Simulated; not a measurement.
# S14C, a composed functional: a self-consistent calculation at fixed positions

Program: an electronic-structure code (development build), plane waves with its own PAW datasets. The cell matches entry 1539123 of the Crystallography Open Database, at 1.010 times its volume per atom.

## Input

Lengths are in Å, energies in eV and positions fractional. Keys for the starting density, mixing and convergence are left out.

```yaml
crystal:
  lattice:
    - [5.350954, 3.089379, 3.862568]
    - [-5.350954, 3.089379, 3.862568]
    - [0.0, -6.178747, 3.862568]
  atoms:
    - { symbol: S, position: [0.30717, 0.69283, 0.0] }
    - { symbol: S, position: [0.0, 0.30717, 0.69283] }
    - { symbol: S, position: [0.69283, 0.0, 0.30717] }
    - { symbol: S, position: [0.69283, 0.30717, 0.0] }
    - { symbol: S, position: [0.0, 0.69283, 0.30717] }
    - { symbol: S, position: [0.30717, 0.0, 0.69283] }
    - { symbol: S, position: [0.22734, 0.84304, 0.22734] }
    - { symbol: S, position: [0.22734, 0.22734, 0.84304] }
    - { symbol: S, position: [0.84304, 0.22734, 0.22734] }
    - { symbol: S, position: [0.77266, 0.15696, 0.77266] }
    - { symbol: S, position: [0.15696, 0.77266, 0.77266] }
    - { symbol: S, position: [0.77266, 0.77266, 0.15696] }
    - { symbol: C, position: [0.5, 0.5, 0.5] }
    - { symbol: S, position: [0.36608, 0.36608, 0.36608] }
    - { symbol: S, position: [0.63392, 0.63392, 0.63392] }
kpoints:
  mp_grid: { grid: [3, 3, 3], shift: [0.0, 0.0, 0.0] }
magnetization:
  spin_polarized: false
scf:
  occupations: { method: fermi_dirac, width: 0.0145 }
  lower_state_search: "off"
hamiltonian:
  pseudopotentials: { kind: paw }
  xc: { exchange: { rpw86: 0.13, rpbe: 0.87 }, correlation: pbe }
basis:
  ecutwfc: 420
```

## Result

- Free energy: -12948.6021 eV per cell, -863.2401 eV per atom (its zero depends on the PAW datasets)
- Energy extrapolated to zero smearing: -12948.6021 eV per cell
- Valence electrons: 88
- k-points at the start of the run: 6
- Spin: not polarised

Electrons near each atom are the smooth valence density's integral over a sphere (radii in Å: S 1.32, C 1.06). The spheres may overlap, only waves up to 11 Å⁻¹ are summed, and the values aren't ionic charges.

| Atom | Electrons |
|---|---|
| S 1 | 5.52 |
| S 2 | 5.52 |
| S 3 | 5.52 |
| S 4 | 5.52 |
| S 5 | 5.52 |
| S 6 | 5.52 |
| S 7 | 5.52 |
| S 8 | 5.52 |
| S 9 | 5.52 |
| S 10 | 5.52 |
| S 11 | 5.52 |
| S 12 | 5.52 |
| C 13 | 4.32 |
| S 14 | 5.71 |
| S 15 | 5.71 |

Long-wave Fourier components of the smooth valence density, as its integral over the cell times exp(-iG·r), in electrons:

| h k l | d, Å | Re | Im |
|---|---|---|---|
| 0 0 1 | 7.238 | 1.20 | 0.00 |
| 0 1 0 | 7.238 | 1.20 | 0.00 |
| 1 0 0 | 7.238 | 1.20 | 0.00 |
| 0 1 -1 | 5.351 | -5.29 | 0.00 |
| 1 0 -1 | 5.351 | -5.29 | 0.00 |
| 1 -1 0 | 5.351 | -5.29 | 0.00 |
| 0 1 1 | 4.913 | 12.2 | 0.00 |
| 1 0 1 | 4.913 | 12.2 | 0.00 |
| 1 1 0 | 4.913 | 12.2 | 0.00 |
| 1 1 -1 | 4.303 | -9.48 | 0.00 |
| 1 -1 1 | 4.303 | -9.48 | 0.00 |
| 1 -1 -1 | 4.303 | -9.48 | 0.00 |
| 1 1 1 | 3.863 | 18.0 | 0.00 |
| 0 0 2 | 3.619 | -16.5 | 0.00 |

This state isn't known to be the ground state.
